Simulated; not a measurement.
# Zn12Sm, PBE: a self-consistent calculation at fixed positions

Program: an electronic-structure code (development build), plane waves with its own PAW datasets. The cell is a slab in vacuum. It was generated, and needn't be a real material.

## Input

Lengths are in Å, energies in eV and positions fractional. Keys for the starting density, mixing and convergence are left out.

```yaml
crystal:
  lattice:
    - [6.694031, 0.0, 0.0]
    - [2.935053, 9.338367, 0.0]
    - [0.0, 0.0, 13.539681]
  atoms:
    - { symbol: Zn, position: [0.233787, 0.98391, 0.20375] }
    - { symbol: Zn, position: [0.581747, 0.130313, 0.13091] }
    - { symbol: Zn, position: [0.617317, 0.451408, 0.110023] }
    - { symbol: Zn, position: [0.273042, 0.338096, 0.190997] }
    - { symbol: Zn, position: [0.757084, 0.674747, 0.081465] }
    - { symbol: Zn, position: [0.152172, 0.588466, 0.115154] }
    - { symbol: Zn, position: [0.17791, 0.150814, 0.028106] }
    - { symbol: Zn, position: [0.719439, 0.867419, 0.194952] }
    - { symbol: Zn, position: [0.016413, 0.431452, 0.035172] }
    - { symbol: Zn, position: [0.485885, 0.917682, 0.053069] }
    - { symbol: Zn, position: [0.929086, 0.234307, 0.155175] }
    - { symbol: Zn, position: [0.398067, 0.738432, 0.134653] }
    - { symbol: Sm, position: [0.021656, 0.946607, 0.041301] }
kpoints:
  mp_grid: { grid: [3, 2, 1], shift: [0.0, 0.0, 0.0] }
magnetization:
  spin_polarized: false
scf:
  occupations: { method: fermi_dirac }
  lower_state_search: "off"
hamiltonian:
  pseudopotentials: { kind: paw }
  xc: pbe
basis:
  ecutwfc: 420
```

## Result

- Free energy: -48061.6927 eV per cell, -3697.0533 eV per atom (its zero depends on the PAW datasets)
- Energy extrapolated to zero smearing: -48061.1807 eV per cell
- Valence electrons: 160
- k-points at the start of the run: 4
- Spin: not polarised

Electrons near each atom are the smooth valence density's integral over a sphere (radii in Å: Zn 1.40, Sm 1.40). The spheres may overlap, only waves up to 11 Å⁻¹ are summed, and the values aren't ionic charges.

| Atom | Electrons |
|---|---|
| Zn 1 | 11.18 |
| Zn 2 | 11.18 |
| Zn 3 | 11.04 |
| Zn 4 | 11.09 |
| Zn 5 | 11.41 |
| Zn 6 | 11.30 |
| Zn 7 | 11.39 |
| Zn 8 | 11.18 |
| Zn 9 | 11.26 |
| Zn 10 | 11.51 |
| Zn 11 | 11.23 |
| Zn 12 | 11.43 |
| Sm 13 | 13.84 |

Long-wave Fourier components of the smooth valence density, as its integral over the cell times exp(-iG·r), in electrons:

| h k l | d, Å | Re | Im |
|---|---|---|---|
| 0 0 1 | 13.540 | 111 | -93.9 |
| 0 1 0 | 9.338 | 15.4 | 0.74 |
| 0 1 1 | 7.687 | 7.98 | -6.24 |
| 0 1 -1 | 7.687 | 7.47 | 10.2 |
| 0 0 2 | 6.770 | 18.1 | -106 |
| 1 0 0 | 6.386 | 5.83 | -11.8 |
| 1 1 0 | 6.210 | -17.2 | -19.9 |
| 1 0 1 | 5.776 | 2.78 | -1.20 |
| 1 0 -1 | 5.776 | 14.6 | -11.5 |
| 1 1 1 | 5.644 | -17.8 | -9.70 |
| 1 1 -1 | 5.644 | -5.84 | -25.0 |
| 0 1 2 | 5.481 | 1.90 | 2.60 |
| 0 1 -2 | 5.481 | -5.17 | 4.61 |
| 0 2 0 | 4.669 | 8.47 | 10.1 |

This state isn't known to be the ground state.
